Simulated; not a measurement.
# V2Cl2O2, PBE +U: a self-consistent calculation at fixed positions

Program: an electronic-structure code (development build), plane waves with its own PAW datasets. The cell is strained, with displaced atoms. It was generated, and needn't be a real material.

## Input

Lengths are in Å, energies in eV and positions fractional. Keys for the starting density, mixing and convergence are left out.

```yaml
crystal:
  lattice:
    - [3.787469, 0.033007, 0.034307]
    - [0.028816, 3.331013, -0.000131]
    - [0.071791, -0.000313, 7.940958]
  atoms:
    - { symbol: V, position: [0.011376, 0.518608, 0.119784], spin: 2.0 }
    - { symbol: V, position: [0.470766, 0.996668, 0.881659], spin: 2.0 }
    - { symbol: Cl, position: [0.995583, 0.021264, 0.331267] }
    - { symbol: Cl, position: [0.515075, 0.504552, 0.647283] }
    - { symbol: O, position: [0.972074, 0.993749, 0.936871] }
    - { symbol: O, position: [0.533357, 0.419339, 0.049899] }
kpoints:
  mp_grid: { grid: [5, 5, 3], shift: [0.0, 0.0, 0.5] }
magnetization:
  spin_polarized: true
scf:
  occupations: { method: fermi_dirac, width: 0.1491 }
hamiltonian:
  pseudopotentials: { kind: paw }
  xc: pbe
  hubbard:
    projectors: all-electron-ortho-atomic
    sites: [{ species: V, l: d, u_eff: 3.31 }]
    double_counting: amf
basis:
  ecutwfc: 420
```

## Result

- Free energy: -9126.2094 eV per cell, -1521.0349 eV per atom (its zero depends on the PAW datasets)
- Energy extrapolated to zero smearing: -9126.2074 eV per cell
- Valence electrons: 52
- k-points at the start of the run: 38
- Spin: collinear
- Total spin moment of the cell: about 0.0 μB

Electrons near each atom are the smooth valence density's integral over a sphere (radii in Å: V 1.40, Cl 1.28, O 0.95). The spheres may overlap, only waves up to 11 Å⁻¹ are summed, and the values aren't ionic charges. The spin moments are the program's own, from other spheres that don't overlap.

| Atom | Electrons | Spin moment, μB |
|---|---|---|
| V 1 | 12.35 | 0.00 |
| V 2 | 12.49 | 0.00 |
| Cl 3 | 6.26 | 0.00 |
| Cl 4 | 6.21 | 0.00 |
| O 5 | 5.74 | 0.01 |
| O 6 | 5.75 | -0.01 |

Long-wave Fourier components of the smooth valence density, as its integral over the cell times exp(-iG·r), in electrons:

| h k l | d, Å | Re | Im |
|---|---|---|---|
| 0 0 1 | 7.940 | 21.3 | -0.05 |
| 0 0 2 | 3.970 | 5.36 | 0.05 |
| 1 0 0 | 3.787 | 0.20 | 0.08 |
| 1 0 1 | 3.442 | 0.86 | -16.0 |
| 1 0 -1 | 3.394 | -0.04 | 15.3 |
| 0 1 0 | 3.331 | 0.64 | -1.36 |
| 0 1 -1 | 3.072 | 1.67 | -9.07 |
| 0 1 1 | 3.071 | 0.23 | 7.23 |
| 1 0 2 | 2.765 | -0.29 | -3.56 |
| 1 0 -2 | 2.716 | -2.36 | 5.43 |
| 0 0 3 | 2.647 | 0.15 | 1.78 |
| 0 1 -2 | 2.552 | -0.36 | -25.2 |
| 0 1 2 | 2.551 | -0.72 | 23.0 |
| 1 1 0 | 2.523 | -1.39 | 1.30 |

This state isn't known to be the ground state.
